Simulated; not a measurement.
# Cl4Na6, ωPBEh: a self-consistent calculation at fixed positions

Program: an electronic-structure code (development build), plane waves with its own PAW datasets. The cell is a known structure type with other elements put in, at an estimated volume. It was generated, and needn't be a real material.

## Input

Lengths are in Å, energies in eV and positions fractional. Keys for the starting density, mixing and convergence are left out.

```yaml
crystal:
  lattice:
    - [1.243042, 5.458349, 5.108132]
    - [1.243042, -5.458349, 5.108132]
    - [5.713136, 0.0, -5.108132]
  atoms:
    - { symbol: Cl, position: [0.4302, 0.0404, 0.1253] }
    - { symbol: Cl, position: [0.9596, 0.5698, 0.3747] }
    - { symbol: Cl, position: [0.5698, 0.9596, 0.8747] }
    - { symbol: Cl, position: [0.0404, 0.4302, 0.6253] }
    - { symbol: Na, position: [0.5, 0.5, 0.5] }
    - { symbol: Na, position: [0.5, 0.5, 0.0] }
    - { symbol: Na, position: [0.7404, 0.9568, 0.5034] }
    - { symbol: Na, position: [0.0432, 0.2596, 0.9966] }
    - { symbol: Na, position: [0.2596, 0.0432, 0.4966] }
    - { symbol: Na, position: [0.9568, 0.7404, 0.0034] }
kpoints:
  mp_grid: { grid: [2, 2, 2], shift: [0, 0, 0] }
magnetization:
  spin_polarized: false
scf:
  occupations: { method: fermi_dirac, width: 0.0123 }
hamiltonian:
  pseudopotentials: { kind: paw }
  xc: wpbeh
total_charge: -1
basis:
  ecutwfc: 420
```

## Result

The hybrid ran on the mesh above. Its free energy and density were then corrected to a 3×3×3 mesh, by adding the change that a PBE run showed between the two meshes.

- Free energy: -13249.6105 eV per cell, -1324.9611 eV per atom (its zero depends on the PAW datasets)
- Valence electrons: 83
- k-points at the start of the run: 6
- Spin: not polarised

Electrons near each atom are the smooth valence density's integral over a sphere (radii in Å: Cl 1.28, Na 1.40). The spheres may overlap, only waves up to 11 Å⁻¹ are summed, and the values aren't ionic charges.

| Atom | Electrons |
|---|---|
| Cl 1 | 6.21 |
| Cl 2 | 6.21 |
| Cl 3 | 6.21 |
| Cl 4 | 6.21 |
| Na 5 | 8.16 |
| Na 6 | 8.16 |
| Na 7 | 8.12 |
| Na 8 | 8.12 |
| Na 9 | 8.12 |
| Na 10 | 8.12 |

Long-wave Fourier components of the smooth valence density, as its integral over the cell times exp(-iG·r), in electrons:

| h k l | d, Å | Re | Im |
|---|---|---|---|
| 0 1 0 | 7.067 | -0.97 | 0.00 |
| 1 0 0 | 7.067 | -0.97 | 0.00 |
| 0 1 -1 | 6.101 | -2.08 | 0.00 |
| 1 0 -1 | 6.101 | 2.08 | 0.00 |
| 1 -1 0 | 5.458 | 4.25 | 0.00 |
| 1 1 0 | 4.636 | -16.1 | 0.00 |
| 1 -1 1 | 4.247 | -10.0 | 0.00 |
| 1 -1 -1 | 4.247 | 10.0 | 0.00 |
| 0 1 1 | 4.190 | -0.28 | 0.00 |
| 1 0 1 | 4.190 | 0.28 | 0.00 |
| 0 2 -1 | 3.730 | -16.1 | 0.00 |
| 2 0 -1 | 3.730 | 16.1 | 0.00 |
| 1 1 -2 | 3.678 | 7.59 | 0.00 |
| 0 1 -2 | 3.592 | 3.95 | 0.00 |

This state isn't known to be the ground state.
